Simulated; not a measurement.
# Rh11B4Tb4, PBEsol: a self-consistent calculation at fixed positions

Program: an electronic-structure code (development build), plane waves with its own PAW datasets. The cell is a crystal's, with a point defect. It was generated, and needn't be a real material.

## Input

Lengths are in Å, energies in eV and positions fractional. Keys for the starting density, mixing and convergence are left out.

```yaml
crystal:
  lattice:
    - [8.403648, -0.040442, 0.124671]
    - [-0.040442, 8.374316, 0.059047]
    - [0.062336, 0.029524, 4.288286]
  atoms:
    - { symbol: Rh, position: [0.011547, 0.248716, 0.51457] }
    - { symbol: Rh, position: [0.017927, 0.74559, 0.485203] }
    - { symbol: Rh, position: [0.482944, 0.248588, 0.478161] }
    - { symbol: Rh, position: [0.478896, 0.730726, 0.516163] }
    - { symbol: Rh, position: [0.249998, 0.481503, 0.50358] }
    - { symbol: Rh, position: [0.733858, 0.007789, 0.523296] }
    - { symbol: Rh, position: [0.724756, 0.511636, 0.520495] }
    - { symbol: Rh, position: [0.27908, 0.246147, 0.96568] }
    - { symbol: Rh, position: [0.248382, 0.750318, 0.026987] }
    - { symbol: Rh, position: [0.752333, 0.22654, 0.959916] }
    - { symbol: Rh, position: [0.746546, 0.761983, 0.004964] }
    - { symbol: B, position: [0.241782, 0.213318, 0.548588] }
    - { symbol: B, position: [0.230177, 0.760482, 0.518528] }
    - { symbol: B, position: [0.746583, 0.267276, 0.518951] }
    - { symbol: B, position: [0.749004, 0.746708, 0.471682] }
    - { symbol: Tb, position: [0.007663, 0.001897, 0.963227] }
    - { symbol: Tb, position: [0.98142, 0.490864, 0.028379] }
    - { symbol: Tb, position: [0.495875, 0.015623, 0.988971] }
    - { symbol: Tb, position: [0.530955, 0.53328, 0.029791] }
kpoints:
  mp_grid: { grid: [2, 2, 4], shift: [0.0, 0.5, 0.0] }
magnetization:
  spin_polarized: false
scf:
  occupations: { method: fermi_dirac }
  lower_state_search: "off"
hamiltonian:
  pseudopotentials: { kind: paw }
  xc: pbesol
basis:
  ecutwfc: 420
```

## Result

- Free energy: -109673.3152 eV per cell, -5772.2797 eV per atom (its zero depends on the PAW datasets)
- Energy extrapolated to zero smearing: -109671.4914 eV per cell
- Valence electrons: 275
- k-points at the start of the run: 8
- Spin: not polarised

Electrons near each atom are the smooth valence density's integral over a sphere (radii in Å: Rh 1.40, B 1.15, Tb 1.40). The spheres may overlap, only waves up to 11 Å⁻¹ are summed, and the values aren't ionic charges.

| Atom | Electrons |
|---|---|
| Rh 1 | 16.45 |
| Rh 2 | 16.57 |
| Rh 3 | 16.42 |
| Rh 4 | 16.41 |
| Rh 5 | 16.22 |
| Rh 6 | 16.35 |
| Rh 7 | 16.63 |
| Rh 8 | 16.53 |
| Rh 9 | 16.35 |
| Rh 10 | 16.49 |
| Rh 11 | 16.45 |
| B 12 | 3.42 |
| B 13 | 3.43 |
| B 14 | 3.26 |
| B 15 | 3.21 |
| Tb 16 | 16.90 |
| Tb 17 | 16.89 |
| Tb 18 | 17.01 |
| Tb 19 | 17.13 |

Long-wave Fourier components of the smooth valence density, as its integral over the cell times exp(-iG·r), in electrons:

| h k l | d, Å | Re | Im |
|---|---|---|---|
| 1 0 0 | 8.401 | -6.33 | 13.3 |
| 0 1 0 | 8.373 | -13.2 | -0.66 |
| 1 -1 0 | 5.960 | 3.32 | 11.3 |
| 1 1 0 | 5.901 | 0.22 | 10.7 |
| 0 0 1 | 4.287 | 8.52 | 6.85 |
| 2 0 0 | 4.200 | 8.73 | -4.74 |
| 0 2 0 | 4.187 | -17.7 | -14.7 |
| 1 0 1 | 3.865 | -3.23 | -1.56 |
| 0 1 1 | 3.838 | 26.6 | 11.7 |
| 0 1 -1 | 3.794 | 8.08 | -7.14 |
| 1 0 -1 | 3.773 | 4.03 | -5.20 |
| 2 -1 0 | 3.769 | 0.81 | 2.28 |
| 1 -2 0 | 3.762 | -6.83 | 9.06 |
| 2 1 0 | 3.740 | 16.3 | 2.59 |

This state isn't known to be the ground state.
